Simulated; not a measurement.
# CdF4Dy2, r2SCAN: a self-consistent calculation at fixed positions

Program: an electronic-structure code (development build), plane waves with its own PAW datasets. The system is an isolated atom, molecule or cluster in a periodic box.

## Input

Lengths are in Å, energies in eV and positions fractional. Keys for the starting density, mixing and convergence are left out.

```yaml
crystal:
  lattice:
    - [13.9607, 0.0, 0.0]
    - [0.0, 16.571998, 0.0]
    - [0.0, 0.0, 15.081606]
  atoms:
    - { symbol: Cd, position: [0.500409408, 0.450184475, 0.418384094] }
    - { symbol: F, position: [0.476237165, 0.444844913, 0.536484055] }
    - { symbol: F, position: [0.508795755, 0.559321868, 0.395488696] }
    - { symbol: F, position: [0.403573334, 0.401493215, 0.359441651] }
    - { symbol: F, position: [0.611698759, 0.407316109, 0.381637752] }
    - { symbol: Dy, position: [0.483755833, 0.327115482, 0.640558349], spin: 5 }
    - { symbol: Dy, position: [0.388301241, 0.672884518, 0.393889762], spin: 5 }
kpoints:
  mp_grid: { grid: [1, 1, 1], shift: [0.0, 0.0, 0.0] }
magnetization:
  spin_polarized: true
scf:
  occupations: { method: gaussian, width: 0.011 }
hamiltonian:
  pseudopotentials: { kind: paw }
  xc: r2scan
basis:
  ecutwfc: 500
```

## Result

- Free energy: -32737.3631 eV per cell, -4676.7662 eV per atom (its zero depends on the PAW datasets)
- Energy extrapolated to zero smearing: -32737.3631 eV per cell
- Valence electrons: 88
- k-points at the start of the run: 1
- Spin: collinear
- Total spin moment of the cell: about 10.0 μB

Electrons near each atom are the smooth valence density's integral over a sphere (radii in Å: Cd 1.40, F 0.96, Dy 1.40). The spheres may overlap, only waves up to 11 Å⁻¹ are summed, and the values aren't ionic charges. The spin moments are the program's own, from other spheres that don't overlap.

| Atom | Electrons | Spin moment, μB |
|---|---|---|
| Cd 1 | 20.50 | 0.00 |
| F 2 | 6.82 | 0.00 |
| F 3 | 6.80 | 0.01 |
| F 4 | 6.82 | 0.01 |
| F 5 | 6.83 | 0.01 |
| Dy 6 | 17.72 | 4.11 |
| Dy 7 | 17.71 | 4.12 |

Long-wave Fourier components of the smooth valence density, as its integral over the cell times exp(-iG·r), in electrons:

| h k l | d, Å | Re | Im |
|---|---|---|---|
| 0 1 0 | 16.572 | -61.8 | -14.1 |
| 0 0 1 | 15.082 | -66.5 | -20.0 |
| 1 0 0 | 13.961 | -78.4 | -14.2 |
| 0 1 1 | 11.154 | 64.3 | 27.2 |
| 0 1 -1 | 11.154 | 31.9 | -10.3 |
| 1 1 0 | 10.677 | 64.6 | 22.4 |
| 1 -1 0 | 10.677 | 47.3 | -9.49 |
| 1 0 1 | 10.245 | 54.1 | 25.3 |
| 1 0 -1 | 10.245 | 64.9 | -4.40 |
| 1 1 1 | 8.714 | -63.3 | -37.9 |
| 1 1 -1 | 8.714 | -38.5 | 8.25 |
| 1 -1 1 | 8.714 | -20.0 | -2.50 |
| 1 -1 -1 | 8.714 | -53.5 | 13.3 |
| 0 2 0 | 8.286 | 10.2 | 24.0 |

This state isn't known to be the ground state.
